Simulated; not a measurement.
# PbOYb3, PBE: a self-consistent calculation at fixed positions

Program: an electronic-structure code (development build), plane waves with its own PAW datasets. The cell is disordered. It was generated, and needn't be a real material.

## Input

Lengths are in Å, energies in eV and positions fractional. Keys for the starting density, mixing and convergence are left out.

```yaml
crystal:
  lattice:
    - [4.785475, -1.720116, -0.603746]
    - [0.500007, 4.704023, 0.272228]
    - [-0.176592, 0.090532, 5.368895]
  atoms:
    - { symbol: Pb, position: [0.582989, 0.014906, 0.589236] }
    - { symbol: O, position: [0.400925, 0.394146, 0.618601] }
    - { symbol: Yb, position: [0.492249, 0.773009, 0.09365] }
    - { symbol: Yb, position: [0.064105, 0.179119, 0.977168] }
    - { symbol: Yb, position: [0.979637, 0.552838, 0.43838] }
kpoints:
  mp_grid: { grid: [4, 4, 4], shift: [0.0, 0.0, 0.5] }
magnetization:
  spin_polarized: false
scf:
  occupations: { method: fermi_dirac }
  lower_state_search: "off"
hamiltonian:
  pseudopotentials: { kind: paw }
  xc: pbe
basis:
  ecutwfc: 420
```

## Result

- Free energy: -53857.6431 eV per cell, -10771.5286 eV per atom (its zero depends on the PAW datasets)
- Energy extrapolated to zero smearing: -53857.5317 eV per cell
- Valence electrons: 92
- k-points at the start of the run: 32
- Spin: not polarised

Electrons near each atom are the smooth valence density's integral over a sphere (radii in Å: Pb 1.40, O 0.95, Yb 1.40). The spheres may overlap, only waves up to 11 Å⁻¹ are summed, and the values aren't ionic charges.

| Atom | Electrons |
|---|---|
| Pb 1 | 12.26 |
| O 2 | 5.50 |
| Yb 3 | 22.18 |
| Yb 4 | 22.11 |
| Yb 5 | 22.07 |

Long-wave Fourier components of the smooth valence density, as its integral over the cell times exp(-iG·r), in electrons:

| h k l | d, Å | Re | Im |
|---|---|---|---|
| 0 0 1 | 5.305 | 5.07 | -6.69 |
| 1 0 0 | 4.919 | 4.75 | -4.12 |
| 0 1 0 | 4.595 | -1.09 | 3.99 |
| 1 0 -1 | 3.892 | -6.61 | -10.6 |
| 1 -1 0 | 3.836 | -9.83 | 26.0 |
| 0 1 1 | 3.535 | 37.7 | 4.35 |
| 0 1 -1 | 3.415 | 4.04 | -11.4 |
| 1 0 1 | 3.377 | -4.60 | -12.0 |
| 1 -1 -1 | 3.337 | 24.3 | 21.0 |
| 1 1 0 | 3.023 | -21.9 | -20.8 |
| 1 -1 1 | 2.921 | 28.2 | 36.4 |
| 1 1 -1 | 2.702 | 26.9 | -41.5 |
| 0 0 2 | 2.652 | 34.4 | -8.90 |
| 1 1 1 | 2.557 | 6.94 | -31.0 |

This state isn't known to be the ground state.
